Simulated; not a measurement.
# SnCs2Cl6, a composed functional: a self-consistent calculation at fixed positions

Program: an electronic-structure code (development build), plane waves with its own PAW datasets. The cell is a known structure type with other elements put in, at an estimated volume. It was generated, and needn't be a real material.

## Input

Lengths are in Å, energies in eV and positions fractional. Keys for the starting density, mixing and convergence are left out.

```yaml
crystal:
  lattice:
    - [0.0, 5.097028, 5.097028]
    - [5.097028, 0.0, 5.097028]
    - [5.097028, 5.097028, 0.0]
  atoms:
    - { symbol: Sn, position: [0.0, 0.0, 0.0] }
    - { symbol: Cs, position: [0.25, 0.25, 0.25] }
    - { symbol: Cs, position: [0.75, 0.75, 0.75] }
    - { symbol: Cl, position: [0.76, 0.24, 0.24] }
    - { symbol: Cl, position: [0.24, 0.76, 0.24] }
    - { symbol: Cl, position: [0.24, 0.76, 0.76] }
    - { symbol: Cl, position: [0.76, 0.24, 0.76] }
    - { symbol: Cl, position: [0.24, 0.24, 0.76] }
    - { symbol: Cl, position: [0.76, 0.76, 0.24] }
kpoints:
  mp_grid: { grid: [3, 3, 3], shift: [0.0, 0.0, 0.0] }
magnetization:
  spin_polarized: false
scf:
  occupations: { method: fermi_dirac }
  lower_state_search: "off"
hamiltonian:
  pseudopotentials: { kind: paw }
  xc: { exchange: { slater: 0.77, pbe: 0.23 }, correlation: lyp }
basis:
  ecutwfc: 420
```

## Result

- Free energy: -23095.6257 eV per cell, -2566.1806 eV per atom (its zero depends on the PAW datasets)
- Energy extrapolated to zero smearing: -23095.6257 eV per cell
- Valence electrons: 74
- k-points at the start of the run: 4
- Spin: not polarised

Electrons near each atom are the smooth valence density's integral over a sphere (radii in Å: Sn 1.40, Cs 1.40, Cl 1.28). The spheres may overlap, only waves up to 11 Å⁻¹ are summed, and the values aren't ionic charges.

| Atom | Electrons |
|---|---|
| Sn 1 | 12.33 |
| Cs 2 | 6.65 |
| Cs 3 | 6.65 |
| Cl 4 | 6.17 |
| Cl 5 | 6.17 |
| Cl 6 | 6.17 |
| Cl 7 | 6.17 |
| Cl 8 | 6.17 |
| Cl 9 | 6.17 |

Long-wave Fourier components of the smooth valence density, as its integral over the cell times exp(-iG·r), in electrons:

| h k l | d, Å | Re | Im |
|---|---|---|---|
| 0 0 1 | 5.886 | 13.9 | 0.00 |
| 0 1 0 | 5.886 | 13.9 | 0.00 |
| 1 0 0 | 5.886 | 13.9 | 0.00 |
| 1 1 1 | 5.886 | 13.9 | 0.00 |
| 0 1 1 | 5.097 | 10.4 | 0.00 |
| 1 0 1 | 5.097 | 10.4 | 0.00 |
| 1 1 0 | 5.097 | 10.4 | 0.00 |
| 0 1 -1 | 3.604 | 8.71 | 0.00 |
| 1 0 -1 | 3.604 | 8.71 | 0.00 |
| 1 1 2 | 3.604 | 8.71 | 0.00 |
| 1 2 1 | 3.604 | 8.71 | 0.00 |
| 1 -1 0 | 3.604 | 8.71 | 0.00 |
| 2 1 1 | 3.604 | 8.71 | 0.00 |
| 0 1 2 | 3.074 | 7.72 | 0.00 |

This state isn't known to be the ground state.
